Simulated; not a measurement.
# Se4Lu4, a composed functional: a self-consistent calculation at fixed positions

Program: an electronic-structure code (development build), plane waves with its own PAW datasets. The cell is strained, with displaced atoms. It was generated, and needn't be a real material.

## Input

Lengths are in Å, energies in eV and positions fractional. Keys for the starting density, mixing and convergence are left out.

```yaml
crystal:
  lattice:
    - [-2.787559, -0.008916, 2.781401]
    - [2.74683, -5.451083, 2.758504]
    - [2.773262, 5.459683, 2.749273]
  atoms:
    - { symbol: Se, position: [0.003336, 0.248912, 0.742823] }
    - { symbol: Se, position: [0.987796, 0.738194, 0.249284] }
    - { symbol: Se, position: [0.532417, 0.265665, 0.242061] }
    - { symbol: Se, position: [0.516787, 0.763259, 0.746548] }
    - { symbol: Lu, position: [4.3e-05, 0.018403, 0.000847] }
    - { symbol: Lu, position: [0.008134, 0.494964, 0.49409] }
    - { symbol: Lu, position: [0.50809, 0.012962, 0.5122] }
    - { symbol: Lu, position: [0.475544, 0.501601, 0.993235] }
kpoints:
  mp_grid: { grid: [3, 2, 2], shift: [0, 0, 0] }
magnetization:
  spin_polarized: false
scf:
  occupations: { method: fermi_dirac }
hamiltonian:
  pseudopotentials: { kind: paw }
  xc:
    exchange: hjs_pbesol
    correlation: pbesol
    exx: { coeff: 0.349, omega: 0.205 }
basis:
  ecutwfc: 420
```

## Result

The hybrid ran on the mesh above. Its free energy and density were then corrected to a 5×3×3 mesh, by adding the change that a PBEsol run showed between the two meshes.

- Free energy: -80409.9272 eV per cell, -10051.2409 eV per atom (its zero depends on the PAW datasets)
- Valence electrons: 164
- k-points at the start of the run: 8
- Spin: not polarised

Electrons near each atom are the smooth valence density's integral over a sphere (radii in Å: Se 1.40, Lu 1.40). The spheres may overlap, only waves up to 11 Å⁻¹ are summed, and the values aren't ionic charges.

| Atom | Electrons |
|---|---|
| Se 1 | 15.44 |
| Se 2 | 15.33 |
| Se 3 | 15.42 |
| Se 4 | 15.35 |
| Lu 5 | 22.98 |
| Lu 6 | 23.01 |
| Lu 7 | 23.00 |
| Lu 8 | 23.00 |

Long-wave Fourier components of the smooth valence density, as its integral over the cell times exp(-iG·r), in electrons:

| h k l | d, Å | Re | Im |
|---|---|---|---|
| 0 0 1 | 6.351 | -0.12 | 1.74 |
| 0 1 0 | 6.338 | -1.42 | -4.97 |
| 0 1 -1 | 5.455 | -0.29 | -5.28 |
| 1 0 0 | 3.938 | 0.53 | 1.59 |
| 0 1 1 | 3.899 | 0.04 | 4.49 |
| 1 0 -1 | 3.353 | -2.90 | 0.46 |
| 1 1 0 | 3.346 | -0.80 | 2.85 |
| 1 -1 0 | 3.344 | -0.92 | 6.11 |
| 1 0 1 | 3.340 | 1.68 | -5.85 |
| 0 1 -2 | 3.299 | 2.49 | 1.71 |
| 0 2 -1 | 3.293 | 0.94 | -3.88 |
| 1 1 -1 | 3.200 | 26.6 | 3.18 |
| 1 -1 1 | 3.186 | 25.2 | 4.35 |
| 0 0 2 | 3.175 | 25.4 | -2.84 |

This state isn't known to be the ground state.
